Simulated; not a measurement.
# SeCs2Br6, a composed functional: a self-consistent calculation at fixed positions

Program: an electronic-structure code (development build), plane waves with its own PAW datasets. The cell is a known structure type with other elements put in, at an estimated volume. It was generated, and needn't be a real material.

## Input

Lengths are in Å, energies in eV and positions fractional. Keys for the starting density, mixing and convergence are left out.

```yaml
crystal:
  lattice:
    - [0.0, 5.368964, 5.368964]
    - [5.368964, 0.0, 5.368964]
    - [5.368964, 5.368964, 0.0]
  atoms:
    - { symbol: Se, position: [0.0, 0.0, 0.0] }
    - { symbol: Cs, position: [0.25, 0.25, 0.25] }
    - { symbol: Cs, position: [0.75, 0.75, 0.75] }
    - { symbol: Br, position: [0.76, 0.24, 0.24] }
    - { symbol: Br, position: [0.24, 0.76, 0.24] }
    - { symbol: Br, position: [0.24, 0.76, 0.76] }
    - { symbol: Br, position: [0.76, 0.24, 0.76] }
    - { symbol: Br, position: [0.24, 0.24, 0.76] }
    - { symbol: Br, position: [0.76, 0.76, 0.24] }
kpoints:
  mp_grid: { grid: [2, 2, 2], shift: [0, 0, 0] }
magnetization:
  spin_polarized: false
scf:
  occupations: { method: fermi_dirac }
hamiltonian:
  pseudopotentials: { kind: paw }
  xc: { exchange: pbe, correlation: pbe, exx: { coeff: 0.147 } }
total_charge: -2
basis:
  ecutwfc: 420
```

## Result

The hybrid ran on the mesh above. Its free energy and density were then corrected to a 3×3×3 mesh, by adding the change that a PBE run showed between the two meshes.

- Free energy: -33518.4123 eV per cell, -3724.2680 eV per atom (its zero depends on the PAW datasets)
- Valence electrons: 78
- k-points at the start of the run: 3
- Spin: not polarised

Electrons near each atom are the smooth valence density's integral over a sphere (radii in Å: Se 1.40, Cs 1.40, Br 1.40). The spheres may overlap, only waves up to 11 Å⁻¹ are summed, and the values aren't ionic charges.

| Atom | Electrons |
|---|---|
| Se 1 | 15.06 |
| Cs 2 | 6.73 |
| Cs 3 | 6.73 |
| Br 4 | 6.16 |
| Br 5 | 6.16 |
| Br 6 | 6.16 |
| Br 7 | 6.16 |
| Br 8 | 6.16 |
| Br 9 | 6.16 |

Long-wave Fourier components of the smooth valence density, as its integral over the cell times exp(-iG·r), in electrons:

| h k l | d, Å | Re | Im |
|---|---|---|---|
| 0 1 0 | 6.199 | 16.4 | 0.00 |
| 1 0 0 | 6.199 | 16.4 | 0.00 |
| 1 1 1 | 6.199 | 16.4 | 0.00 |
| 0 0 1 | 6.199 | 16.4 | 0.00 |
| 0 1 1 | 5.369 | 12.7 | 0.00 |
| 1 0 1 | 5.369 | 12.7 | 0.00 |
| 1 1 0 | 5.369 | 12.7 | 0.00 |
| 0 1 -1 | 3.796 | 12.9 | 0.00 |
| 1 0 -1 | 3.796 | 12.9 | 0.00 |
| 1 1 2 | 3.796 | 12.9 | 0.00 |
| 1 2 1 | 3.796 | 12.9 | 0.00 |
| 1 -1 0 | 3.796 | 12.9 | 0.00 |
| 2 1 1 | 3.796 | 12.9 | 0.00 |
| 0 2 1 | 3.238 | 10.9 | 0.00 |

This state isn't known to be the ground state.
